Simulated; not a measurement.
# V2F6, PBE with spin-orbit coupling: a self-consistent calculation at fixed positions

Program: an electronic-structure code (development build), plane waves with its own PAW datasets. The cell is a known structure type with other elements put in, at an estimated volume. It was generated, and needn't be a real material.

## Input

Lengths are in Å, energies in eV and positions fractional. Keys for the starting density, mixing and convergence are left out.

```yaml
crystal:
  lattice:
    - [2.48131013, 4.29775378, 0.0]
    - [-2.48131013, 4.29775378, 0.0]
    - [0.0, -2.86516885, 4.18058557]
  atoms:
    - { symbol: V, position: [0.0, 0.0, 0.0], spin: 2, spin_axis: [0.0, -0.56532, 0.82487] }
    - { symbol: F, position: [0.1752, 0.3241, 0.249] }
    - { symbol: F, position: [0.7497, 0.1752, 0.249] }
    - { symbol: F, position: [0.3241, 0.7497, 0.249] }
    - { symbol: F, position: [0.8248, 0.6759, 0.751] }
    - { symbol: F, position: [0.2503, 0.8248, 0.751] }
    - { symbol: F, position: [0.6759, 0.2503, 0.751] }
    - { symbol: V, position: [0.5, 0.5, 0.5], spin: 2, spin_axis: [0.0, -0.56532, 0.82487] }
kpoints:
  mp_grid: { grid: [5, 5, 4], shift: [0.0, 0.0, 0.5] }
magnetization:
  noncollinear: true
  spin_orbit: true
scf:
  occupations: { method: fermi_dirac, width: 0.012 }
hamiltonian:
  pseudopotentials: { kind: paw_fr }
  xc: pbe
basis:
  ecutwfc: 420
```

## Result

- Free energy: -10679.5138 eV per cell, -1334.9392 eV per atom (its zero depends on the PAW datasets)
- Energy extrapolated to zero smearing: -10679.5121 eV per cell
- Valence electrons: 68
- k-points at the start of the run: 50
- Spin: spinor wavefunctions
- Total spin moment of the cell: about (0.0, -1.6, 3.7) μB

Electrons near each atom are the smooth valence density's integral over a sphere (radii in Å: V 1.40, F 0.96). The spheres may overlap, only waves up to 11 Å⁻¹ are summed, and the values aren't ionic charges. The spin moments are the program's own, under a smooth weight round each atom that overlaps its neighbours', so an atom can show some of a neighbour's spin and they needn't add up to the total.

| Atom | Electrons | Spin moment (x, y, z), μB |
|---|---|---|
| V 1 | 14.56 | 0.02, -0.67, 1.52 |
| F 2 | 6.85 | 0.00, -0.14, 0.31 |
| F 3 | 6.85 | 0.00, -0.13, 0.31 |
| F 4 | 6.85 | 0.00, -0.13, 0.31 |
| F 5 | 6.85 | 0.00, -0.14, 0.31 |
| F 6 | 6.85 | 0.00, -0.13, 0.31 |
| F 7 | 6.85 | 0.00, -0.13, 0.31 |
| V 8 | 14.48 | 0.01, -0.67, 1.54 |

Long-wave Fourier components of the smooth valence density, as its integral over the cell times exp(-iG·r), in electrons:

| h k l | d, Å | Re | Im |
|---|---|---|---|
| 0 0 1 | 4.181 | 0.23 | 0.00 |
| 0 1 0 | 4.066 | 0.02 | 0.00 |
| 1 0 0 | 4.066 | 0.02 | 0.00 |
| 1 1 -1 | 4.066 | 0.02 | 0.00 |
| 0 1 -1 | 3.545 | 27.5 | 0.00 |
| 1 0 -1 | 3.545 | 27.5 | 0.00 |
| 1 1 0 | 3.545 | 27.5 | 0.00 |
| 0 1 1 | 2.533 | 6.82 | 0.00 |
| 1 0 1 | 2.533 | 6.82 | 0.00 |
| 1 1 -2 | 2.533 | 6.82 | 0.00 |
| 1 -1 0 | 2.481 | 2.73 | 0.00 |
| 1 2 -1 | 2.481 | 2.72 | 0.00 |
| 2 1 -1 | 2.481 | 2.72 | 0.00 |
| 0 1 -2 | 2.166 | 0.07 | 0.00 |

This state isn't known to be the ground state.
